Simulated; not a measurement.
# Fe4Ge4, PBEsol with spin-orbit coupling: a self-consistent calculation at fixed positions

Program: an electronic-structure code (development build), plane waves with its own PAW datasets. The cell is a known structure type with other elements put in, at an estimated volume. It was generated, and needn't be a real material.

## Input

Lengths are in Å, energies in eV and positions fractional. Keys for the starting density, mixing and convergence are left out.

```yaml
crystal:
  lattice:
    - [5.50143295, 0.0, 0.0]
    - [0.0, 3.55635537, 0.0]
    - [0.0, 0.0, 5.85254729]
  atoms:
    - { symbol: Fe, position: [0.9995, 0.25, 0.1908], spin: 4, spin_axis: [0.0, 0.0, 1.0] }
    - { symbol: Fe, position: [0.5005, 0.75, 0.6908], spin: 4, spin_axis: [0.0, 0.0, 1.0] }
    - { symbol: Fe, position: [0.4995, 0.25, 0.3092], spin: 4, spin_axis: [0.0, 0.0, 1.0] }
    - { symbol: Fe, position: [0.0005, 0.75, 0.8092], spin: 4, spin_axis: [0.0, 0.0, 1.0] }
    - { symbol: Ge, position: [0.185, 0.25, 0.59] }
    - { symbol: Ge, position: [0.315, 0.75, 0.09] }
    - { symbol: Ge, position: [0.685, 0.25, 0.91] }
    - { symbol: Ge, position: [0.815, 0.75, 0.41] }
kpoints:
  mp_grid: { grid: [3, 5, 3], shift: [0.5, 0.5, 0.0] }
magnetization:
  noncollinear: true
  spin_orbit: true
scf:
  occupations: { method: fermi_dirac }
hamiltonian:
  pseudopotentials: { kind: paw_fr }
  xc: pbesol
basis:
  ecutwfc: 420
```

## Result

- Free energy: -34811.1300 eV per cell, -4351.3912 eV per atom (its zero depends on the PAW datasets)
- Energy extrapolated to zero smearing: -34811.0199 eV per cell
- Valence electrons: 120
- k-points at the start of the run: 12
- Spin: spinor wavefunctions
- Total spin moment of the cell: about (0.0, 0.0, 6.9) μB

Electrons near each atom are the smooth valence density's integral over a sphere (radii in Å: Fe 1.40, Ge 1.40). The spheres may overlap, only waves up to 11 Å⁻¹ are summed, and the values aren't ionic charges. The spin moments are the program's own, under a smooth weight round each atom that overlaps its neighbours', so an atom can show some of a neighbour's spin and they needn't add up to the total.

| Atom | Electrons | Spin moment (x, y, z), μB |
|---|---|---|
| Fe 1 | 15.88 | 0.03, 0.00, 1.73 |
| Fe 2 | 15.88 | -0.03, 0.00, 1.73 |
| Fe 3 | 15.88 | -0.03, 0.00, 1.73 |
| Fe 4 | 15.88 | 0.03, 0.00, 1.73 |
| Ge 5 | 13.20 | 0.00, 0.00, -0.03 |
| Ge 6 | 13.20 | 0.00, 0.00, -0.03 |
| Ge 7 | 13.20 | 0.00, 0.00, -0.03 |
| Ge 8 | 13.20 | 0.00, 0.00, -0.03 |

Long-wave Fourier components of the smooth valence density, as its integral over the cell times exp(-iG·r), in electrons:

| h k l | d, Å | Re | Im |
|---|---|---|---|
| 1 0 1 | 4.008 | 4.14 | 0.00 |
| 1 0 -1 | 4.008 | 4.14 | 0.00 |
| 0 1 1 | 3.039 | -22.1 | 0.00 |
| 0 1 -1 | 3.039 | 22.1 | 0.00 |
| 0 0 2 | 2.926 | -17.0 | 0.00 |
| 2 0 0 | 2.751 | 18.1 | 0.00 |
| 1 1 1 | 2.660 | 27.9 | 0.00 |
| 1 1 -1 | 2.660 | 27.9 | 0.00 |
| 1 -1 1 | 2.660 | -27.9 | 0.00 |
| 1 -1 -1 | 2.660 | -27.9 | 0.00 |
| 1 0 2 | 2.583 | -29.0 | 0.00 |
| 1 0 -2 | 2.583 | 29.0 | 0.00 |
| 2 0 1 | 2.490 | 13.8 | 0.00 |
| 2 0 -1 | 2.490 | -13.8 | 0.00 |

This state isn't known to be the ground state.
